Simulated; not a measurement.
# Li4F4S4, PBE: a self-consistent calculation at fixed positions

Program: an electronic-structure code (development build), plane waves with its own PAW datasets. The cell is a known structure type with other elements put in, at an estimated volume. It was generated, and needn't be a real material.

## Input

Lengths are in Å, energies in eV and positions fractional. Keys for the starting density, mixing and convergence are left out.

```yaml
crystal:
  lattice:
    - [3.689181, 0.0, 0.0]
    - [-1.844591, 3.194926, 0.0]
    - [0.0, 0.0, 15.17998]
  atoms:
    - { symbol: Li, position: [0.3333, 0.6667, 0.25] }
    - { symbol: Li, position: [0.6666, 0.3333, 0.75] }
    - { symbol: F, position: [0.3333, 0.6667, 0.75] }
    - { symbol: F, position: [0.6666, 0.3333, 0.25] }
    - { symbol: S, position: [0.3333, 0.6667, 0.08523] }
    - { symbol: S, position: [0.6666, 0.3333, 0.58523] }
    - { symbol: S, position: [0.3333, 0.6667, 0.41477] }
    - { symbol: S, position: [0.6667, 0.3334, 0.91477] }
    - { symbol: F, position: [0.0, 0.0, 0.25] }
    - { symbol: F, position: [0.0, 0.0, 0.75] }
    - { symbol: Li, position: [0.0, 0.0, 0.0] }
    - { symbol: Li, position: [0.0, 0.0, 0.5] }
kpoints:
  mp_grid: { grid: [6, 6, 2], shift: [0.0, 0.0, 0.0] }
magnetization:
  spin_polarized: false
scf:
  occupations: { method: fermi_dirac }
  lower_state_search: "off"
hamiltonian:
  pseudopotentials: { kind: paw }
  xc: pbe
basis:
  ecutwfc: 420
```

## Result

- Free energy: -7655.2577 eV per cell, -637.9381 eV per atom (its zero depends on the PAW datasets)
- Energy extrapolated to zero smearing: -7654.9627 eV per cell
- Valence electrons: 64
- k-points at the start of the run: 40
- Spin: not polarised

Electrons near each atom are the smooth valence density's integral over a sphere (radii in Å: Li 1.40, F 0.96, S 1.32). The spheres may overlap, only waves up to 11 Å⁻¹ are summed, and the values aren't ionic charges.

| Atom | Electrons |
|---|---|
| Li 1 | 3.10 |
| Li 2 | 3.10 |
| F 3 | 6.54 |
| F 4 | 6.54 |
| S 5 | 4.90 |
| S 6 | 4.90 |
| S 7 | 4.90 |
| S 8 | 4.90 |
| F 9 | 6.54 |
| F 10 | 6.54 |
| Li 11 | 2.99 |
| Li 12 | 2.99 |

Long-wave Fourier components of the smooth valence density, as its integral over the cell times exp(-iG·r), in electrons:

| h k l | d, Å | Re | Im |
|---|---|---|---|
| 0 0 2 | 7.590 | -17.1 | 0.00 |
| 0 0 4 | 3.795 | 24.9 | 0.00 |
| 0 1 0 | 3.195 | 2.00 | 0.00 |
| 1 -1 0 | 3.195 | 2.00 | 0.00 |
| 1 0 0 | 3.195 | 2.00 | 0.00 |
| 0 1 1 | 3.126 | -1.71 | 0.00 |
| 0 1 -1 | 3.126 | 1.70 | 0.00 |
| 1 -1 1 | 3.126 | -1.70 | 0.00 |
| 1 -1 -1 | 3.126 | 1.70 | 0.00 |
| 1 0 1 | 3.126 | 1.71 | 0.00 |
| 1 0 -1 | 3.126 | -1.70 | 0.00 |
| 0 1 2 | 2.945 | -2.29 | 0.00 |
| 0 1 -2 | 2.945 | -2.29 | 0.00 |
| 1 -1 2 | 2.945 | -2.28 | 0.00 |

This state isn't known to be the ground state.
